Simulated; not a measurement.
# Bi2Fe2O6, r2SCAN: a self-consistent calculation at fixed positions

Program: an electronic-structure code (development build), plane waves with its own PAW datasets. The cell is strained, with displaced atoms. It was generated, and needn't be a real material.

## Input

Lengths are in Å, energies in eV and positions fractional. Keys for the starting density, mixing and convergence are left out.

```yaml
crystal:
  lattice:
    - [2.843428, 4.924713, 0.002216]
    - [-2.842503, 4.924179, 0.002712]
    - [-0.00072, -3.2806, 4.714654]
  atoms:
    - { symbol: Bi, position: [0.008751, 0.017551, 0.016234] }
    - { symbol: Bi, position: [0.48983, 0.514741, 0.506117] }
    - { symbol: Fe, position: [0.227054, 0.222899, 0.667205] }
    - { symbol: Fe, position: [0.724089, 0.714579, 0.165299] }
    - { symbol: O, position: [0.411121, 0.521447, 0.868978] }
    - { symbol: O, position: [0.9322, 0.416774, 0.867107] }
    - { symbol: O, position: [0.517437, 0.938728, 0.862174] }
    - { symbol: O, position: [0.428616, 0.029346, 0.354838] }
    - { symbol: O, position: [0.019899, 0.901875, 0.369897] }
    - { symbol: O, position: [0.885714, 0.445347, 0.365389] }
kpoints:
  mp_grid: { grid: [4, 4, 4], shift: [0.0, 0.0, 0.0] }
magnetization:
  spin_polarized: false
scf:
  occupations: { method: gaussian, width: 0.0355 }
  lower_state_search: "off"
hamiltonian:
  pseudopotentials: { kind: paw }
  xc: r2scan
basis:
  ecutwfc: 500
```

## Result

- Free energy: -37199.9543 eV per cell, -3719.9954 eV per atom (its zero depends on the PAW datasets)
- Energy extrapolated to zero smearing: -37199.9513 eV per cell
- Valence electrons: 98
- k-points at the start of the run: 36
- Spin: not polarised

Electrons near each atom are the smooth valence density's integral over a sphere (radii in Å: Bi 1.40, Fe 1.40, O 0.95). The spheres may overlap, only waves up to 11 Å⁻¹ are summed, and the values aren't ionic charges.

| Atom | Electrons |
|---|---|
| Bi 1 | 12.55 |
| Bi 2 | 12.54 |
| Fe 3 | 15.75 |
| Fe 4 | 15.89 |
| O 5 | 5.63 |
| O 6 | 5.61 |
| O 7 | 5.63 |
| O 8 | 5.64 |
| O 9 | 5.61 |
| O 10 | 5.64 |

Long-wave Fourier components of the smooth valence density, as the integral over the cell of the density times exp(-iG·r), in electrons:

| h k l | d, Å | Re | Im |
|---|---|---|---|
| 0 0 1 | 4.716 | 0.31 | -0.77 |
| 1 0 0 | 4.652 | -0.72 | -0.83 |
| 0 1 0 | 4.651 | -1.10 | 0.04 |
| 1 1 -1 | 4.649 | 0.33 | -1.00 |
| 1 1 0 | 4.044 | -10.6 | -17.6 |
| 1 0 -1 | 4.041 | -10.8 | 17.0 |
| 0 1 -1 | 4.040 | -10.6 | 14.2 |
| 0 1 1 | 2.874 | 26.1 | 6.06 |
| 1 0 1 | 2.873 | 26.9 | 6.96 |
| 1 1 -2 | 2.872 | 27.7 | -7.59 |
| 2 1 -1 | 2.843 | 26.4 | -0.29 |
| 1 -1 0 | 2.843 | 27.4 | -1.24 |
| 1 2 -1 | 2.843 | 27.1 | -2.50 |
| 1 1 1 | 2.455 | -1.07 | -1.99 |

This state isn't known to be the ground state. Spin polarisation was switched off, and a magnetic state may lie much lower.
